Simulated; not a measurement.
# F6CdSn, PBE: a self-consistent calculation at fixed positions

Program: an electronic-structure code (development build), plane waves with its own PAW datasets. The cell is disordered. It was generated, and needn't be a real material.

## Input

Lengths are in Å, energies in eV and positions fractional. Keys for the starting density, mixing and convergence are left out.

```yaml
crystal:
  lattice:
    - [5.485606, 0.318688, -1.169095]
    - [0.429112, 5.534454, -0.545922]
    - [0.765119, -0.130144, 4.174827]
  atoms:
    - { symbol: F, position: [0.997454, 0.969717, 0.811281] }
    - { symbol: F, position: [0.169243, 0.893796, 0.280968] }
    - { symbol: F, position: [0.839486, 0.550759, 0.056018] }
    - { symbol: F, position: [0.086958, 0.244829, 0.140292] }
    - { symbol: F, position: [0.697191, 0.67594, 0.632464] }
    - { symbol: F, position: [0.492447, 0.654287, 0.21454] }
    - { symbol: Cd, position: [0.238998, 0.503353, 0.681105] }
    - { symbol: Sn, position: [0.581864, 0.110815, 0.139355] }
kpoints:
  mp_grid: { grid: [3, 4, 4], shift: [0.5, 0.5, 0.5] }
magnetization:
  spin_polarized: false
scf:
  occupations: { method: fermi_dirac }
  lower_state_search: "off"
hamiltonian:
  pseudopotentials: { kind: paw }
  xc: pbe
basis:
  ecutwfc: 420
```

## Result

- Free energy: -19117.0108 eV per cell, -2389.6264 eV per atom (its zero depends on the PAW datasets)
- Energy extrapolated to zero smearing: -19116.8819 eV per cell
- Valence electrons: 76
- k-points at the start of the run: 24
- Spin: not polarised

Electrons near each atom are the smooth valence density's integral over a sphere (radii in Å: F 0.96, Cd 1.40, Sn 1.40). The spheres may overlap, only waves up to 11 Å⁻¹ are summed, and the values aren't ionic charges.

| Atom | Electrons |
|---|---|
| F 1 | 6.52 |
| F 2 | 6.49 |
| F 3 | 6.47 |
| F 4 | 6.50 |
| F 5 | 6.49 |
| F 6 | 6.52 |
| Cd 7 | 18.21 |
| Sn 8 | 11.66 |

Long-wave Fourier components of the smooth valence density, as its integral over the cell times exp(-iG·r), in electrons:

| h k l | d, Å | Re | Im |
|---|---|---|---|
| 1 0 0 | 5.552 | 1.68 | -9.28 |
| 0 1 0 | 5.480 | -9.66 | 5.31 |
| 1 1 0 | 4.229 | -0.84 | 5.34 |
| 0 0 1 | 4.219 | 7.79 | -1.95 |
| 1 -1 0 | 3.638 | 5.47 | 9.65 |
| 0 1 -1 | 3.535 | 13.0 | 6.11 |
| 1 0 -1 | 3.381 | -3.98 | -0.05 |
| 1 0 1 | 3.337 | 8.49 | 17.3 |
| 0 1 1 | 3.179 | 2.32 | -21.9 |
| 1 1 -1 | 3.139 | 13.0 | -3.72 |
| 1 1 1 | 2.854 | -17.8 | -5.16 |
| 1 -1 1 | 2.846 | -15.2 | 3.71 |
| 2 0 0 | 2.776 | -5.00 | -14.9 |
| 0 2 0 | 2.740 | 13.9 | -13.1 |

This state isn't known to be the ground state.
